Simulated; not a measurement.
# Se2PtRb2, a composed functional: a self-consistent calculation at fixed positions

Program: an electronic-structure code (development build), plane waves with its own PAW datasets. The cell is a known structure type with other elements put in, at an estimated volume. It was generated, and needn't be a real material.

## Input

Lengths are in Å, energies in eV and positions fractional. Keys for the starting density, mixing and convergence are left out.

```yaml
crystal:
  lattice:
    - [0.0, 0.0, 3.716814]
    - [5.039142, -3.742342, 1.858407]
    - [5.039142, 3.742342, -1.858407]
  atoms:
    - { symbol: Se, position: [0.705, 0.795, 0.205] }
    - { symbol: Se, position: [0.295, 0.205, 0.795] }
    - { symbol: Pt, position: [0.0, 0.0, 0.0] }
    - { symbol: Rb, position: [0.5, 0.685, 0.685] }
    - { symbol: Rb, position: [0.5, 0.315, 0.315] }
kpoints:
  mp_grid: { grid: [5, 3, 3], shift: [0.5, 0.5, 0.5] }
magnetization:
  spin_polarized: false
scf:
  occupations: { method: fermi_dirac }
  lower_state_search: "off"
hamiltonian:
  pseudopotentials: { kind: paw }
  xc: { exchange: { rpw86: 0.79, b88: 0.21 }, correlation: pbe }
basis:
  ecutwfc: 420
```

## Result

- Free energy: -30191.1032 eV per cell, -6038.2206 eV per atom (its zero depends on the PAW datasets)
- Energy extrapolated to zero smearing: -30191.1028 eV per cell
- Valence electrons: 68
- k-points at the start of the run: 16
- Spin: not polarised

Electrons near each atom are the smooth valence density's integral over a sphere (radii in Å: Se 1.40, Pt 1.40, Rb 1.40). The spheres may overlap, only waves up to 11 Å⁻¹ are summed, and the values aren't ionic charges.

| Atom | Electrons |
|---|---|
| Se 1 | 15.30 |
| Se 2 | 15.30 |
| Pt 3 | 17.22 |
| Rb 4 | 7.45 |
| Rb 5 | 7.45 |

Long-wave Fourier components of the smooth valence density, as its integral over the cell times exp(-iG·r), in electrons:

| h k l | d, Å | Re | Im |
|---|---|---|---|
| 0 0 1 | 6.009 | 18.1 | 0.00 |
| 0 1 0 | 6.009 | 18.1 | 0.00 |
| 0 1 1 | 5.039 | 33.6 | 0.00 |
| 0 1 -1 | 3.742 | 2.43 | 0.00 |
| 1 0 -1 | 3.487 | -7.75 | 0.00 |
| 1 1 0 | 3.487 | -7.75 | 0.00 |
| 1 0 0 | 3.329 | -3.89 | 0.00 |
| 1 1 -1 | 3.329 | -3.89 | 0.00 |
| 0 1 2 | 3.065 | 25.0 | 0.00 |
| 0 2 1 | 3.065 | 25.0 | 0.00 |
| 0 0 2 | 3.004 | -13.3 | 0.00 |
| 0 2 0 | 3.004 | -13.3 | 0.00 |
| 1 0 -2 | 2.778 | 9.53 | 0.00 |
| 1 1 1 | 2.778 | 9.53 | 0.00 |

This state isn't known to be the ground state.
